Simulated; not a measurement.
# ReO6MgSr2, r2SCAN: a self-consistent calculation at fixed positions

Program: an electronic-structure code (development build), plane waves with its own PAW datasets. The cell is strained, with displaced atoms. It was generated, and needn't be a real material.

## Input

Lengths are in Å, energies in eV and positions fractional. Keys for the starting density, mixing and convergence are left out.

```yaml
crystal:
  lattice:
    - [0.0062, 5.420167, 0.010921]
    - [5.430954, 0.0062, 0.024456]
    - [2.701186, 2.705417, -3.874925]
  atoms:
    - { symbol: Re, position: [0.984144, 0.997635, 0.007625] }
    - { symbol: O, position: [0.25835, 0.243304, 0.990771] }
    - { symbol: O, position: [0.243937, 0.753731, 0.000941] }
    - { symbol: O, position: [0.761878, 0.754326, 0.991899] }
    - { symbol: O, position: [0.758048, 0.247855, 0.988108] }
    - { symbol: Mg, position: [0.494151, 0.488019, 0.008306] }
    - { symbol: O, position: [0.245611, 0.233308, 0.512391] }
    - { symbol: O, position: [0.752902, 0.749268, 0.505321] }
    - { symbol: Sr, position: [0.756347, 0.262211, 0.492182] }
    - { symbol: Sr, position: [0.242646, 0.744946, 0.492746] }
kpoints:
  mp_grid: { grid: [4, 4, 5], shift: [0.5, 0.5, 0.0] }
magnetization:
  spin_polarized: false
scf:
  occupations: { method: fermi_dirac, width: 0.066 }
  lower_state_search: "off"
hamiltonian:
  pseudopotentials: { kind: paw }
  xc: r2scan
basis:
  ecutwfc: 500
```

## Result

- Free energy: -23339.9189 eV per cell, -2333.9919 eV per atom (its zero depends on the PAW datasets)
- Energy extrapolated to zero smearing: -23339.8851 eV per cell
- Valence electrons: 81
- k-points at the start of the run: 40
- Spin: not polarised

Electrons near each atom are the smooth valence density's integral over a sphere (radii in Å: Re 1.40, O 0.95, Mg 1.40, Sr 1.40). The spheres may overlap, only waves up to 11 Å⁻¹ are summed, and the values aren't ionic charges.

| Atom | Electrons |
|---|---|
| Re 1 | 14.96 |
| O 2 | 5.82 |
| O 3 | 5.81 |
| O 4 | 5.84 |
| O 5 | 5.87 |
| Mg 6 | 10.56 |
| O 7 | 5.81 |
| O 8 | 5.80 |
| Sr 9 | 8.07 |
| Sr 10 | 8.07 |

Long-wave Fourier components of the smooth valence density, as its integral over the cell times exp(-iG·r), in electrons:

| h k l | d, Å | Re | Im |
|---|---|---|---|
| 0 1 0 | 4.473 | 3.00 | -0.40 |
| 1 0 0 | 4.457 | 3.95 | 0.66 |
| 1 0 1 | 4.440 | 2.19 | 0.57 |
| 0 1 1 | 4.436 | 3.99 | -0.46 |
| 0 0 1 | 3.893 | 16.1 | 0.02 |
| 1 1 1 | 3.841 | 16.1 | 1.10 |
| 1 -1 0 | 3.832 | 16.0 | -1.00 |
| 1 1 0 | 2.747 | 13.7 | 1.33 |
| 1 -1 1 | 2.736 | 13.8 | 0.73 |
| 1 -1 -1 | 2.726 | 13.6 | 0.07 |
| 1 1 2 | 2.721 | 13.6 | 1.29 |
| 0 2 1 | 2.715 | 13.6 | 0.22 |
| 2 0 1 | 2.710 | 13.5 | 1.72 |
| 0 1 -1 | 2.350 | -0.49 | -0.51 |

This state isn't known to be the ground state.
